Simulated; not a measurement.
# S6Eu2Ag2Y2, r2SCAN: a self-consistent calculation at fixed positions

Program: an electronic-structure code (development build), plane waves with its own PAW datasets. The cell is a known structure type with other elements put in, then strained and with its atoms displaced. It was generated, and needn't be a real material.

## Input

Lengths are in Å, energies in eV and positions fractional. Keys for the starting density, mixing and convergence are left out.

```yaml
crystal:
  lattice:
    - [-0.00116, 3.94754, -0.000323]
    - [8.526385, -1.976276, -0.000506]
    - [1.91562, 0.000105, -8.147225]
  atoms:
    - { symbol: S, position: [0.542948, 0.006842, 0.515649] }
    - { symbol: S, position: [0.658204, 0.364427, 0.677519] }
    - { symbol: S, position: [0.338453, 0.638747, 0.325127] }
    - { symbol: S, position: [0.009187, 0.999545, 0.996543] }
    - { symbol: S, position: [0.336915, 0.645825, 0.878377] }
    - { symbol: S, position: [0.638348, 0.35735, 0.106256] }
    - { symbol: Eu, position: [0.104093, 0.251085, 0.423363] }
    - { symbol: Eu, position: [0.831044, 0.72756, 0.564225] }
    - { symbol: Ag, position: [0.524567, 0.024836, 0.797052] }
    - { symbol: Ag, position: [0.508798, 0.977204, 0.222207] }
    - { symbol: "Y", position: [0.202763, 0.322771, 0.916012] }
    - { symbol: "Y", position: [0.869416, 0.699936, 0.071241] }
kpoints:
  mp_grid: { grid: [5, 2, 3], shift: [0.5, 0.0, 0.0] }
magnetization:
  spin_polarized: false
scf:
  occupations: { method: fermi_dirac }
  lower_state_search: standard
hamiltonian:
  pseudopotentials: { kind: paw }
  xc: r2scan
basis:
  ecutwfc: 500
```

## Result

- Free energy: -45928.2171 eV per cell, -3827.3514 eV per atom (its zero depends on the PAW datasets)
- Energy extrapolated to zero smearing: -45928.0632 eV per cell
- Valence electrons: 130
- k-points at the start of the run: 16
- Spin: not polarised

Electrons near each atom are the smooth valence density's integral over a sphere (radii in Å: S 1.32, Eu 1.40, Ag 1.40, Y 1.40). The spheres may overlap, only waves up to 11 Å⁻¹ are summed, and the values aren't ionic charges.

| Atom | Electrons |
|---|---|
| S 1 | 5.51 |
| S 2 | 5.39 |
| S 3 | 5.36 |
| S 4 | 5.54 |
| S 5 | 5.48 |
| S 6 | 5.52 |
| Eu 7 | 14.70 |
| Eu 8 | 14.68 |
| Ag 9 | 18.10 |
| Ag 10 | 18.00 |
| Y 11 | 9.01 |
| Y 12 | 8.90 |

Long-wave Fourier components of the smooth valence density, as its integral over the cell times exp(-iG·r), in electrons:

| h k l | d, Å | Re | Im |
|---|---|---|---|
| 0 1 0 | 8.299 | 22.8 | 0.06 |
| 0 0 1 | 8.147 | 0.89 | 0.20 |
| 0 1 1 | 6.621 | 4.19 | -1.79 |
| 0 1 -1 | 5.245 | 0.47 | 1.56 |
| 0 2 0 | 4.150 | 0.01 | -2.38 |
| 0 2 1 | 4.096 | 21.8 | 5.40 |
| 0 0 2 | 4.074 | 0.54 | 4.65 |
| 0 1 2 | 4.041 | -0.17 | 4.36 |
| 1 -1 0 | 3.841 | -8.88 | 4.23 |
| 1 0 0 | 3.840 | -16.2 | 5.04 |
| 1 -1 -1 | 3.547 | -14.1 | -4.66 |
| 1 0 1 | 3.547 | -13.4 | -6.82 |
| 1 -1 1 | 3.405 | -1.30 | -2.78 |
| 1 0 -1 | 3.404 | -3.76 | -1.77 |

This state isn't known to be the ground state.
